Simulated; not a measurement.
# Ca4Au4Pb2, a composed functional: a self-consistent calculation at fixed positions

Program: an electronic-structure code (development build), plane waves with its own PAW datasets. The cell is disordered. It was generated, and needn't be a real material.

## Input

Lengths are in Å, energies in eV and positions fractional. Keys for the starting density, mixing and convergence are left out.

```yaml
crystal:
  lattice:
    - [5.740507, 0.788156, 0.389525]
    - [0.751726, 6.488509, -0.761683]
    - [0.421465, 0.342198, 6.908609]
  atoms:
    - { symbol: Ca, position: [0.474816, 0.558396, 0.19419] }
    - { symbol: Ca, position: [0.345528, 0.758569, 0.626174] }
    - { symbol: Ca, position: [0.830927, 0.839571, 0.434682] }
    - { symbol: Ca, position: [0.103422, 0.924132, 0.045574] }
    - { symbol: Au, position: [0.890992, 0.151253, 0.734961] }
    - { symbol: Au, position: [0.794136, 0.70282, 0.840575] }
    - { symbol: Au, position: [0.563266, 0.056134, 0.087332] }
    - { symbol: Au, position: [0.164301, 0.189822, 0.387998] }
    - { symbol: Pb, position: [0.992285, 0.390636, 0.071327] }
    - { symbol: Pb, position: [0.411922, 0.349703, 0.81125] }
kpoints:
  mp_grid: { grid: [3, 3, 3], shift: [0.5, 0.0, 0.0] }
magnetization:
  spin_polarized: false
scf:
  occupations: { method: fermi_dirac }
  lower_state_search: "off"
hamiltonian:
  pseudopotentials: { kind: paw }
  xc: { exchange: { rpw86: 0.15, rpbe: 0.85 }, correlation: vwn5 }
basis:
  ecutwfc: 420
```

## Result

- Free energy: -84508.2858 eV per cell, -8450.8286 eV per atom (its zero depends on the PAW datasets)
- Energy extrapolated to zero smearing: -84508.1887 eV per cell
- Valence electrons: 144
- k-points at the start of the run: 14
- Spin: not polarised

Electrons near each atom are the smooth valence density's integral over a sphere (radii in Å: Ca 1.40, Au 1.40, Pb 1.40). The spheres may overlap, only waves up to 11 Å⁻¹ are summed, and the values aren't ionic charges.

| Atom | Electrons |
|---|---|
| Ca 1 | 8.57 |
| Ca 2 | 8.54 |
| Ca 3 | 8.51 |
| Ca 4 | 8.64 |
| Au 5 | 17.94 |
| Au 6 | 17.92 |
| Au 7 | 17.92 |
| Au 8 | 17.85 |
| Pb 9 | 12.29 |
| Pb 10 | 12.23 |

Long-wave Fourier components of the smooth valence density, as its integral over the cell times exp(-iG·r), in electrons:

| h k l | d, Å | Re | Im |
|---|---|---|---|
| 0 0 1 | 6.836 | 22.1 | 9.72 |
| 0 1 0 | 6.356 | 15.4 | -14.0 |
| 1 0 0 | 5.573 | 10.1 | 7.23 |
| 0 1 -1 | 4.894 | 1.37 | 4.61 |
| 1 1 0 | 4.831 | -11.4 | -3.48 |
| 1 0 1 | 4.684 | -26.0 | 20.1 |
| 0 1 1 | 4.448 | -11.0 | -5.23 |
| 1 1 1 | 4.062 | -16.0 | 24.6 |
| 1 0 -1 | 4.029 | 8.97 | 7.92 |
| 1 1 -1 | 3.838 | -3.16 | -2.65 |
| 1 -1 0 | 3.752 | 21.3 | 12.2 |
| 1 -1 1 | 3.534 | -17.0 | -4.25 |
| 0 0 2 | 3.418 | -6.59 | 0.78 |
| 0 2 0 | 3.178 | -15.3 | -13.0 |

This state isn't known to be the ground state.
